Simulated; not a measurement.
# C2H6, PBE: a self-consistent calculation at fixed positions

Program: an electronic-structure code (development build), plane waves with its own PAW datasets. The system is an isolated atom, molecule or cluster in a periodic box.

## Input

Lengths are in Å, energies in eV and positions fractional. Keys for the starting density, mixing and convergence are left out.

```yaml
crystal:
  lattice:
    - [9.909715, 0.0, 0.0]
    - [0.0, 10.139166, 0.0]
    - [0.0, 0.0, 10.034475]
  atoms:
    - { symbol: C, position: [0.531531335, 0.459638206, 0.447468817] }
    - { symbol: C, position: [0.471676252, 0.554120967, 0.543320312] }
    - { symbol: H, position: [0.528828488, 0.357720716, 0.484453524] }
    - { symbol: H, position: [0.471115535, 0.458086696, 0.361452868] }
    - { symbol: H, position: [0.633996538, 0.482511004, 0.425086347] }
    - { symbol: H, position: [0.53514349, 0.642279284, 0.556477587] }
    - { symbol: H, position: [0.366003462, 0.584194136, 0.514754766] }
    - { symbol: H, position: [0.464538882, 0.50606247, 0.638547132] }
kpoints:
  mp_grid: { grid: [1, 1, 1], shift: [0.0, 0.0, 0.0] }
magnetization:
  spin_polarized: false
scf:
  occupations: { method: fermi_dirac }
  lower_state_search: "off"
hamiltonian:
  pseudopotentials: { kind: paw }
  xc: pbe
basis:
  ecutwfc: 420
```

## Result

- Free energy: -598.5844 eV per cell, -74.8230 eV per atom (its zero depends on the PAW datasets)
- Energy extrapolated to zero smearing: -598.5844 eV per cell
- Valence electrons: 14
- k-points at the start of the run: 1
- Spin: not polarised

Electrons near each atom are the smooth valence density's integral over a sphere (radii in Å: C 1.06, H 0.66). The spheres may overlap, only waves up to 11 Å⁻¹ are summed, and the values aren't ionic charges.

| Atom | Electrons |
|---|---|
| C 1 | 4.76 |
| C 2 | 4.66 |
| H 3 | 0.87 |
| H 4 | 0.93 |
| H 5 | 0.91 |
| H 6 | 0.87 |
| H 7 | 0.84 |
| H 8 | 0.90 |

Long-wave Fourier components of the smooth valence density, as its integral over the cell times exp(-iG·r), in electrons:

| h k l | d, Å | Re | Im |
|---|---|---|---|
| 0 1 0 | 10.139 | -12.2 | 0.48 |
| 0 0 1 | 10.034 | -12.2 | -0.32 |
| 1 0 0 | 9.910 | -12.5 | 0.07 |
| 0 1 1 | 7.132 | 9.28 | -0.11 |
| 0 1 -1 | 7.132 | 11.8 | -0.89 |
| 1 1 0 | 7.087 | 11.7 | -0.40 |
| 1 -1 0 | 7.087 | 10.1 | 0.30 |
| 1 0 1 | 7.051 | 11.7 | 0.12 |
| 1 0 -1 | 7.051 | 10.1 | -0.30 |
| 1 1 1 | 5.789 | -9.74 | 0.14 |
| 1 1 -1 | 5.789 | -10.6 | 0.74 |
| 1 -1 1 | 5.789 | -10.6 | -0.54 |
| 1 -1 -1 | 5.789 | -6.80 | -0.04 |
| 0 2 0 | 5.070 | 7.99 | -0.67 |

This state isn't known to be the ground state.
